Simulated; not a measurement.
# Se8Ho4Cu2K2, PBE: a self-consistent calculation at fixed positions

Program: an electronic-structure code (development build), plane waves with its own PAW datasets. The cell is disordered. It was generated, and needn't be a real material.

## Input

Lengths are in Å, energies in eV and positions fractional. Keys for the starting density, mixing and convergence are left out.

```yaml
crystal:
  lattice:
    - [7.416912, -1.118273, 0.32028]
    - [0.126148, 6.759138, 1.913543]
    - [-0.010793, -1.038589, 7.921559]
  atoms:
    - { symbol: Se, position: [0.539959, 0.995111, 0.897648] }
    - { symbol: Se, position: [0.961858, 0.980733, 0.927709] }
    - { symbol: Se, position: [0.590423, 0.830674, 0.198054] }
    - { symbol: Se, position: [0.50302, 0.314422, 0.711746] }
    - { symbol: Se, position: [0.724814, 0.74397, 0.803587] }
    - { symbol: Se, position: [0.892022, 0.2305, 0.682558] }
    - { symbol: Se, position: [0.687778, 0.993656, 0.547641] }
    - { symbol: Se, position: [0.356506, 0.995022, 0.638202] }
    - { symbol: Ho, position: [0.738585, 0.350967, 0.995682] }
    - { symbol: Ho, position: [0.096937, 0.641452, 0.7631] }
    - { symbol: Ho, position: [0.22721, 0.34654, 0.45655] }
    - { symbol: Ho, position: [0.739831, 0.4644, 0.394665] }
    - { symbol: Cu, position: [0.471488, 0.670855, 0.580539] }
    - { symbol: Cu, position: [0.909501, 0.119563, 0.281553] }
    - { symbol: K, position: [0.254521, 0.272727, 0.034247] }
    - { symbol: K, position: [0.198721, 0.836436, 0.331811] }
kpoints:
  mp_grid: { grid: [3, 3, 3], shift: [0.0, 0.0, 0.5] }
magnetization:
  spin_polarized: false
scf:
  occupations: { method: fermi_dirac }
  lower_state_search: "off"
hamiltonian:
  pseudopotentials: { kind: paw }
  xc: pbe
basis:
  ecutwfc: 420
```

## Result

- Free energy: -105347.8125 eV per cell, -6584.2383 eV per atom (its zero depends on the PAW datasets)
- Energy extrapolated to zero smearing: -105346.3604 eV per cell
- Valence electrons: 268
- k-points at the start of the run: 14
- Spin: not polarised

Electrons near each atom are the smooth valence density's integral over a sphere (radii in Å: Se 1.40, Ho 1.40, Cu 1.40, K 1.40). The spheres may overlap, only waves up to 11 Å⁻¹ are summed, and the values aren't ionic charges.

| Atom | Electrons |
|---|---|
| Se 1 | 15.17 |
| Se 2 | 14.95 |
| Se 3 | 14.90 |
| Se 4 | 15.19 |
| Se 5 | 15.07 |
| Se 6 | 15.10 |
| Se 7 | 15.10 |
| Se 8 | 15.18 |
| Ho 9 | 18.95 |
| Ho 10 | 18.93 |
| Ho 11 | 18.94 |
| Ho 12 | 18.92 |
| Cu 13 | 18.46 |
| Cu 14 | 18.26 |
| K 15 | 7.90 |
| K 16 | 7.93 |

Long-wave Fourier components of the smooth valence density, as its integral over the cell times exp(-iG·r), in electrons:

| h k l | d, Å | Re | Im |
|---|---|---|---|
| 0 0 1 | 7.881 | -27.1 | 44.6 |
| 1 0 0 | 7.436 | -17.4 | 41.1 |
| 0 1 0 | 6.898 | 16.6 | -15.1 |
| 0 1 1 | 5.636 | 5.30 | 2.35 |
| 1 0 1 | 5.633 | 21.7 | 6.34 |
| 1 -1 0 | 5.403 | -8.98 | 29.3 |
| 1 0 -1 | 5.209 | 9.44 | 35.6 |
| 0 1 -1 | 4.836 | 30.0 | 0.82 |
| 1 1 0 | 4.770 | 5.99 | -14.9 |
| 1 -1 -1 | 4.593 | -18.8 | -4.38 |
| 1 1 1 | 4.396 | -27.3 | -0.45 |
| 1 -1 1 | 4.330 | 13.1 | -37.4 |
| 0 0 2 | 3.940 | -6.07 | 9.66 |
| 1 1 -1 | 3.825 | 26.6 | 22.4 |

This state isn't known to be the ground state.
